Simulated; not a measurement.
# Cs2NaVCl6, PBE: a self-consistent calculation at fixed positions

Program: an electronic-structure code (development build), plane waves with its own PAW datasets. The cell is strained, with displaced atoms. It was generated, and needn't be a real material.

## Input

Lengths are in Å, energies in eV and positions fractional. Keys for the starting density, mixing and convergence are left out.

```yaml
crystal:
  lattice:
    - [-0.000541, 5.240806, 5.330384]
    - [5.351872, 0.023714, 5.306129]
    - [5.341623, 5.206302, 0.033963]
  atoms:
    - { symbol: Cs, position: [0.244484, 0.239074, 0.257199] }
    - { symbol: Cs, position: [0.753345, 0.748059, 0.739655] }
    - { symbol: Na, position: [0.496655, 0.488858, 0.510039] }
    - { symbol: V, position: [0.988493, 0.028693, 0.994252] }
    - { symbol: Cl, position: [0.22725, 0.783561, 0.771498] }
    - { symbol: Cl, position: [0.760901, 0.243959, 0.768973] }
    - { symbol: Cl, position: [0.776855, 0.235666, 0.227537] }
    - { symbol: Cl, position: [0.220174, 0.77497, 0.225298] }
    - { symbol: Cl, position: [0.768747, 0.76045, 0.242639] }
    - { symbol: Cl, position: [0.231834, 0.233796, 0.769991] }
kpoints:
  mp_grid: { grid: [3, 3, 3], shift: [0.0, 0.0, 0.0] }
magnetization:
  spin_polarized: false
scf:
  occupations: { method: tetrahedron }
  lower_state_search: "off"
hamiltonian:
  pseudopotentials: { kind: paw }
  xc: pbe
basis:
  ecutwfc: 420
```

## Result

- Free energy: -22233.2990 eV per cell, -2223.3299 eV per atom (its zero depends on the PAW datasets)
- Valence electrons: 82
- k-points at the start of the run: 14
- Spin: not polarised

Electrons near each atom are the smooth valence density's integral over a sphere (radii in Å: Cs 1.40, Na 1.40, V 1.40, Cl 1.28). The spheres may overlap, only waves up to 11 Å⁻¹ are summed, and the values aren't ionic charges.

| Atom | Electrons |
|---|---|
| Cs 1 | 6.68 |
| Cs 2 | 6.68 |
| Na 3 | 8.20 |
| V 4 | 11.99 |
| Cl 5 | 6.21 |
| Cl 6 | 6.24 |
| Cl 7 | 6.24 |
| Cl 8 | 6.22 |
| Cl 9 | 6.20 |
| Cl 10 | 6.24 |

Long-wave Fourier components of the smooth valence density, as the integral over the cell of the density times exp(-iG·r), in electrons:

| h k l | d, Å | Re | Im |
|---|---|---|---|
| 1 0 0 | 6.127 | 8.40 | 0.69 |
| 1 1 1 | 6.126 | 8.19 | -1.08 |
| 0 1 0 | 6.088 | 7.43 | -2.60 |
| 0 0 1 | 6.073 | 6.85 | 0.86 |
| 0 1 1 | 5.347 | 18.3 | -2.22 |
| 1 1 0 | 5.301 | 18.0 | -2.06 |
| 1 0 1 | 5.212 | 18.3 | -0.79 |
| 1 2 1 | 3.768 | 16.2 | 0.00 |
| 1 0 -1 | 3.761 | 16.5 | 1.09 |
| 2 1 1 | 3.737 | 16.5 | -0.32 |
| 1 -1 0 | 3.736 | 16.4 | 0.06 |
| 1 1 2 | 3.728 | 16.6 | -0.32 |
| 0 1 -1 | 3.696 | 15.9 | -1.21 |
| 1 -1 -1 | 3.218 | -0.54 | 1.73 |

This state isn't known to be the ground state.
